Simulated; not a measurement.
# Ir4Sb4S3, a composed functional: a self-consistent calculation at fixed positions

Program: an electronic-structure code (development build), plane waves with its own PAW datasets. The cell is a crystal's, with a point defect. It was generated, and needn't be a real material.

## Input

Lengths are in Å, energies in eV and positions fractional. Keys for the starting density, mixing and convergence are left out.

```yaml
crystal:
  lattice:
    - [5.932342, -0.006811, 0.001536]
    - [-0.006811, 5.931749, 0.001784]
    - [0.001536, 0.001784, 5.927961]
  atoms:
    - { symbol: Ir, position: [0.981431, 0.270751, 0.008897] }
    - { symbol: Ir, position: [0.014207, 0.745026, 0.505414] }
    - { symbol: Ir, position: [0.514312, 0.261487, 0.50915] }
    - { symbol: Ir, position: [0.497065, 0.745735, 0.001558] }
    - { symbol: Sb, position: [0.386398, 0.62442, 0.37672] }
    - { symbol: Sb, position: [0.631163, 0.37191, 0.878475] }
    - { symbol: Sb, position: [0.132992, 0.628123, 0.86886] }
    - { symbol: Sb, position: [0.882647, 0.370025, 0.375429] }
    - { symbol: S, position: [0.605408, 0.860399, 0.620285] }
    - { symbol: S, position: [0.869047, 0.880474, 0.116333] }
    - { symbol: S, position: [0.133095, 0.125268, 0.620715] }
kpoints:
  mp_grid: { grid: [3, 3, 3], shift: [0.0, 0.0, 0.5] }
magnetization:
  spin_polarized: false
scf:
  occupations: { method: fermi_dirac, width: 0.0144 }
  lower_state_search: "off"
hamiltonian:
  pseudopotentials: { kind: paw }
  xc: { exchange: rpbe, correlation: lda }
basis:
  ecutwfc: 420
```

## Result

- Free energy: -77122.2080 eV per cell, -7011.1098 eV per atom (its zero depends on the PAW datasets)
- Energy extrapolated to zero smearing: -77122.2080 eV per cell
- Valence electrons: 146
- k-points at the start of the run: 14
- Spin: not polarised

Electrons near each atom are the smooth valence density's integral over a sphere (radii in Å: Ir 1.40, Sb 1.40, S 1.32). The spheres may overlap, only waves up to 11 Å⁻¹ are summed, and the values aren't ionic charges.

| Atom | Electrons |
|---|---|
| Ir 1 | 16.57 |
| Ir 2 | 16.44 |
| Ir 3 | 16.47 |
| Ir 4 | 16.46 |
| Sb 5 | 13.72 |
| Sb 6 | 13.65 |
| Sb 7 | 13.69 |
| Sb 8 | 13.73 |
| S 9 | 5.58 |
| S 10 | 5.50 |
| S 11 | 5.51 |

Long-wave Fourier components of the smooth valence density, as its integral over the cell times exp(-iG·r), in electrons:

| h k l | d, Å | Re | Im |
|---|---|---|---|
| 1 0 0 | 5.932 | 2.35 | 4.51 |
| 0 1 0 | 5.932 | -29.3 | 3.50 |
| 0 0 1 | 5.928 | -3.74 | 4.03 |
| 1 -1 0 | 4.199 | -19.2 | 4.95 |
| 1 0 1 | 4.194 | 4.97 | 1.30 |
| 0 1 1 | 4.194 | -1.39 | 3.42 |
| 1 0 -1 | 4.192 | -0.93 | 6.60 |
| 0 1 -1 | 4.192 | -2.92 | 0.05 |
| 1 1 0 | 4.190 | 22.0 | -1.96 |
| 1 -1 -1 | 3.427 | -15.5 | 29.3 |
| 1 -1 1 | 3.427 | 12.2 | 27.1 |
| 1 1 1 | 3.423 | -10.5 | -27.3 |
| 1 1 -1 | 3.420 | 12.4 | -24.1 |
| 2 0 0 | 2.966 | 39.9 | -3.41 |

This state isn't known to be the ground state.
